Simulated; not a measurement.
# Sc, PBE: a self-consistent calculation at fixed positions

Program: an electronic-structure code (development build), plane waves with its own PAW datasets. The cell is a known structure type with other elements put in, then strained and with its atoms displaced. It was generated, and needn't be a real material.

## Input

Lengths are in Å, energies in eV and positions fractional. Keys for the starting density, mixing and convergence are left out.

```yaml
crystal:
  lattice:
    - [-1.683106, 1.67936, 1.676619]
    - [1.688518, -1.679867, 1.682537]
    - [1.668432, 1.665192, -1.677125]
  atoms:
    - { symbol: Sc, position: [0.92069, 0.880343, 0.861603] }
kpoints:
  mp_grid: { grid: [7, 7, 7], shift: [0.5, 0.0, 0.5] }
magnetization:
  spin_polarized: false
scf:
  occupations: { method: fermi_dirac }
  lower_state_search: "off"
hamiltonian:
  pseudopotentials: { kind: paw }
  xc: pbe
basis:
  ecutwfc: 420
```

## Result

- Free energy: -2135.3908 eV per cell, -2135.3908 eV per atom (its zero depends on the PAW datasets)
- Energy extrapolated to zero smearing: -2135.3579 eV per cell
- Valence electrons: 11
- k-points at the start of the run: 172
- Spin: not polarised

Electrons near each atom are the smooth valence density's integral over a sphere (radii in Å: Sc 1.40). The spheres may overlap, only waves up to 11 Å⁻¹ are summed, and the values aren't ionic charges.

| Atom | Electrons |
|---|---|
| Sc 1 | 9.83 |

Long-wave Fourier components of the smooth valence density, as its integral over the cell times exp(-iG·r), in electrons:

| h k l | d, Å | Re | Im |
|---|---|---|---|
| 1 -1 0 | 2.380 | 4.89 | -1.27 |
| 0 1 0 | 2.378 | 3.69 | 3.45 |
| 1 0 -1 | 2.371 | 4.69 | -1.82 |
| 0 1 -1 | 2.370 | 4.99 | -0.59 |
| 1 0 0 | 2.370 | 4.42 | 2.40 |
| 0 0 1 | 2.359 | 3.23 | 3.82 |
| 1 1 -1 | 1.680 | 2.94 | 1.18 |
| 1 -1 -1 | 1.678 | 1.37 | -2.85 |
| 1 -1 1 | 1.672 | 2.56 | 1.81 |
| 1 -2 0 | 1.375 | 1.01 | -1.59 |
| 0 2 -1 | 1.374 | 1.51 | 1.11 |
| 2 -1 -1 | 1.372 | 1.52 | -1.09 |
| 1 -2 1 | 1.372 | 1.85 | -0.25 |
| 2 0 -1 | 1.371 | 1.85 | 0.24 |

This state isn't known to be the ground state.
